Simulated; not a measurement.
# PbCu6O8, LDA: a self-consistent calculation at fixed positions

Program: an electronic-structure code (development build), plane waves with its own PAW datasets. The cell is a slab in vacuum. It was generated, and needn't be a real material.

## Input

Lengths are in Å, energies in eV and positions fractional. Keys for the starting density, mixing and convergence are left out.

```yaml
crystal:
  lattice:
    - [5.925175, 0.0, 0.0]
    - [-2.777489, 10.050876, 0.0]
    - [0.0, 0.0, 16.71210311]
  atoms:
    - { symbol: Pb, position: [0.238354, 0.594249, 0.55679588] }
    - { symbol: Cu, position: [0.602992, 0.828227, 0.48388557] }
    - { symbol: Cu, position: [0.737586, 0.096594, 0.55782016] }
    - { symbol: Cu, position: [0.243602, 0.096885, 0.55587824] }
    - { symbol: Cu, position: [0.103174, 0.827269, 0.48189151] }
    - { symbol: Cu, position: [0.733279, 0.597622, 0.55803186] }
    - { symbol: Cu, position: [0.099493, 0.326737, 0.48166035] }
    - { symbol: O, position: [0.4181, 0.961886, 0.51690365] }
    - { symbol: O, position: [0.783773, 0.687962, 0.44674083] }
    - { symbol: O, position: [0.78493, 0.189696, 0.44545659] }
    - { symbol: O, position: [0.28216, 0.191402, 0.44196814] }
    - { symbol: O, position: [0.423823, 0.466117, 0.51627865] }
    - { symbol: O, position: [0.9139, 0.458767, 0.51985972] }
    - { symbol: O, position: [0.287777, 0.689621, 0.44476466] }
    - { symbol: O, position: [0.920552, 0.957976, 0.51833265] }
kpoints:
  mp_grid: { grid: [3, 2, 1], shift: [0.5, 0.5, 0.0] }
magnetization:
  spin_polarized: false
scf:
  occupations: { method: fermi_dirac }
hamiltonian:
  pseudopotentials: { kind: paw }
  xc: lda
basis:
  ecutwfc: 420
efield:
  axis: 3
  dipole_correction: true
  amplitude: -0.025
```

## Result

- Free energy: -55350.0537 eV per cell, -3690.0036 eV per atom (its zero depends on the PAW datasets)
- Energy extrapolated to zero smearing: -55349.7970 eV per cell
- Valence electrons: 176
- k-points at the start of the run: 3
- Spin: not polarised

Electrons near each atom are the smooth valence density's integral over a sphere (radii in Å: Pb 1.40, Cu 1.40, O 0.95). The spheres may overlap, only waves up to 11 Å⁻¹ are summed, and the values aren't ionic charges.

| Atom | Electrons |
|---|---|
| Pb 1 | 12.29 |
| Cu 2 | 18.39 |
| Cu 3 | 18.19 |
| Cu 4 | 18.21 |
| Cu 5 | 18.40 |
| Cu 6 | 18.31 |
| Cu 7 | 18.31 |
| O 8 | 5.48 |
| O 9 | 5.34 |
| O 10 | 5.24 |
| O 11 | 5.24 |
| O 12 | 5.49 |
| O 13 | 5.47 |
| O 14 | 5.45 |
| O 15 | 5.47 |

Long-wave Fourier components of the smooth valence density, as the integral over the cell of the density times exp(-iG·r), in electrons:

| h k l | d, Å | Re | Im |
|---|---|---|---|
| 0 0 1 | 16.712 | -168 | 12.7 |
| 0 1 0 | 10.051 | 12.8 | 13.1 |
| 0 1 1 | 8.613 | -10.1 | -12.5 |
| 0 1 -1 | 8.613 | -15.0 | -13.6 |
| 0 0 2 | 8.356 | 144 | -22.4 |
| 0 1 2 | 6.426 | 6.89 | 11.6 |
| 0 1 -2 | 6.426 | 16.6 | 14.0 |
| 1 0 0 | 5.711 | 12.1 | -3.95 |
| 1 -1 0 | 5.654 | 6.44 | 12.4 |
| 0 0 3 | 5.571 | -111 | 27.2 |
| 1 0 1 | 5.404 | -15.9 | 2.00 |
| 1 0 -1 | 5.404 | -8.09 | 6.25 |
| 1 -1 1 | 5.356 | -2.91 | -11.4 |
| 1 -1 -1 | 5.356 | -9.52 | -13.2 |

This state isn't known to be the ground state.
